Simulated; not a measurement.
# SrSn2Be2, PBE: a self-consistent calculation at fixed positions

Program: an electronic-structure code (development build), plane waves with its own PAW datasets. The cell is a known structure type with other elements put in, then strained and with its atoms displaced. It was generated, and needn't be a real material.

## Input

Lengths are in Å, energies in eV and positions fractional. Keys for the starting density, mixing and convergence are left out.

```yaml
crystal:
  lattice:
    - [1.9743, 3.404744, -0.017358]
    - [-1.966308, 3.40013, -0.014389]
    - [-0.008956, -2.307132, 8.348354]
  atoms:
    - { symbol: Sr, position: [0.996894, 0.989118, 0.002424] }
    - { symbol: Sn, position: [0.188743, 0.242602, 0.618454] }
    - { symbol: Sn, position: [0.78226, 0.812276, 0.380067] }
    - { symbol: Be, position: [0.36693, 0.431617, 0.223033] }
    - { symbol: Be, position: [0.598978, 0.605162, 0.781276] }
kpoints:
  mp_grid: { grid: [5, 5, 2], shift: [0.5, 0.5, 0.5] }
magnetization:
  spin_polarized: false
scf:
  occupations: { method: fermi_dirac }
  lower_state_search: "off"
hamiltonian:
  pseudopotentials: { kind: paw }
  xc: pbe
basis:
  ecutwfc: 420
```

## Result

- Free energy: -15775.5463 eV per cell, -3155.1093 eV per atom (its zero depends on the PAW datasets)
- Energy extrapolated to zero smearing: -15775.4794 eV per cell
- Valence electrons: 42
- k-points at the start of the run: 25
- Spin: not polarised

Electrons near each atom are the smooth valence density's integral over a sphere (radii in Å: Sr 1.40, Sn 1.40, Be 1.31). The spheres may overlap, only waves up to 11 Å⁻¹ are summed, and the values aren't ionic charges.

| Atom | Electrons |
|---|---|
| Sr 1 | 8.14 |
| Sn 2 | 12.25 |
| Sn 3 | 12.27 |
| Be 4 | 1.68 |
| Be 5 | 1.65 |

Long-wave Fourier components of the smooth valence density, as its integral over the cell times exp(-iG·r), in electrons:

| h k l | d, Å | Re | Im |
|---|---|---|---|
| 0 0 1 | 8.338 | -9.41 | -0.23 |
| 0 0 2 | 4.169 | 5.88 | -0.12 |
| 1 0 0 | 3.380 | 9.34 | 0.46 |
| 1 1 -1 | 3.376 | 9.31 | 0.06 |
| 0 1 0 | 3.374 | 7.80 | -0.16 |
| 1 0 -1 | 3.298 | -9.27 | -1.05 |
| 0 1 -1 | 3.290 | -8.66 | 2.92 |
| 1 1 0 | 3.275 | -9.76 | 1.69 |
| 1 1 -2 | 3.000 | 10.8 | -0.11 |
| 1 0 1 | 2.989 | 10.8 | 0.62 |
| 0 1 1 | 2.987 | 11.9 | -1.04 |
| 1 0 -2 | 2.828 | 20.0 | 1.56 |
| 0 1 -2 | 2.820 | 20.0 | -2.40 |
| 1 1 1 | 2.801 | 19.9 | -0.85 |

This state isn't known to be the ground state.
